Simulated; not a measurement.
# SnGeCu2Cl2, PBE: a self-consistent calculation at fixed positions

Program: an electronic-structure code (development build), plane waves with its own PAW datasets. The cell is a crystal's, with a point defect. It was generated, and needn't be a real material.

## Input

Lengths are in Å, energies in eV and positions fractional. Keys for the starting density, mixing and convergence are left out.

```yaml
crystal:
  lattice:
    - [4.282924, -0.006176, 0.023464]
    - [-0.006176, 4.353821, -0.026921]
    - [0.039242, -0.045023, 7.295848]
  atoms:
    - { symbol: Sn, position: [0.254, 0.2783, 0.728449] }
    - { symbol: Ge, position: [0.729897, 0.775944, 0.282282] }
    - { symbol: Cu, position: [0.756593, 0.224186, 0.466755] }
    - { symbol: Cu, position: [0.341133, 0.78782, 0.483776] }
    - { symbol: Cl, position: [0.308497, 0.266016, 0.153688] }
    - { symbol: Cl, position: [0.736652, 0.821302, 0.772118] }
kpoints:
  mp_grid: { grid: [4, 4, 3], shift: [0.5, 0.5, 0.5] }
magnetization:
  spin_polarized: false
scf:
  occupations: { method: fermi_dirac, width: 0.0659 }
  lower_state_search: "off"
hamiltonian:
  pseudopotentials: { kind: paw }
  xc: pbe
basis:
  ecutwfc: 420
```

## Result

- Free energy: -25727.6041 eV per cell, -4287.9340 eV per atom (its zero depends on the PAW datasets)
- Energy extrapolated to zero smearing: -25727.5916 eV per cell
- Valence electrons: 80
- k-points at the start of the run: 24
- Spin: not polarised

Electrons near each atom are the smooth valence density's integral over a sphere (radii in Å: Sn 1.40, Ge 1.40, Cu 1.40, Cl 1.28). The spheres may overlap, only waves up to 11 Å⁻¹ are summed, and the values aren't ionic charges.

| Atom | Electrons |
|---|---|
| Sn 1 | 12.00 |
| Ge 2 | 12.72 |
| Cu 3 | 18.39 |
| Cu 4 | 18.51 |
| Cl 5 | 6.11 |
| Cl 6 | 6.15 |

Long-wave Fourier components of the smooth valence density, as its integral over the cell times exp(-iG·r), in electrons:

| h k l | d, Å | Re | Im |
|---|---|---|---|
| 0 0 1 | 7.295 | -35.4 | -4.91 |
| 0 1 0 | 4.354 | 8.26 | 0.23 |
| 1 0 0 | 4.283 | -12.2 | 3.84 |
| 0 1 -1 | 3.759 | -16.6 | -0.90 |
| 0 1 1 | 3.718 | 3.86 | -4.84 |
| 1 0 1 | 3.711 | 21.0 | -2.09 |
| 1 0 -1 | 3.676 | -6.48 | -7.58 |
| 0 0 2 | 3.648 | 5.41 | 8.30 |
| 1 -1 0 | 3.057 | -4.14 | 12.7 |
| 1 1 0 | 3.049 | 0.30 | -3.92 |
| 1 -1 1 | 2.836 | 26.3 | -5.16 |
| 1 1 -1 | 2.814 | -20.6 | 12.1 |
| 0 1 -2 | 2.813 | 10.6 | -5.33 |
| 1 1 1 | 2.812 | -24.3 | 6.30 |

This state isn't known to be the ground state.
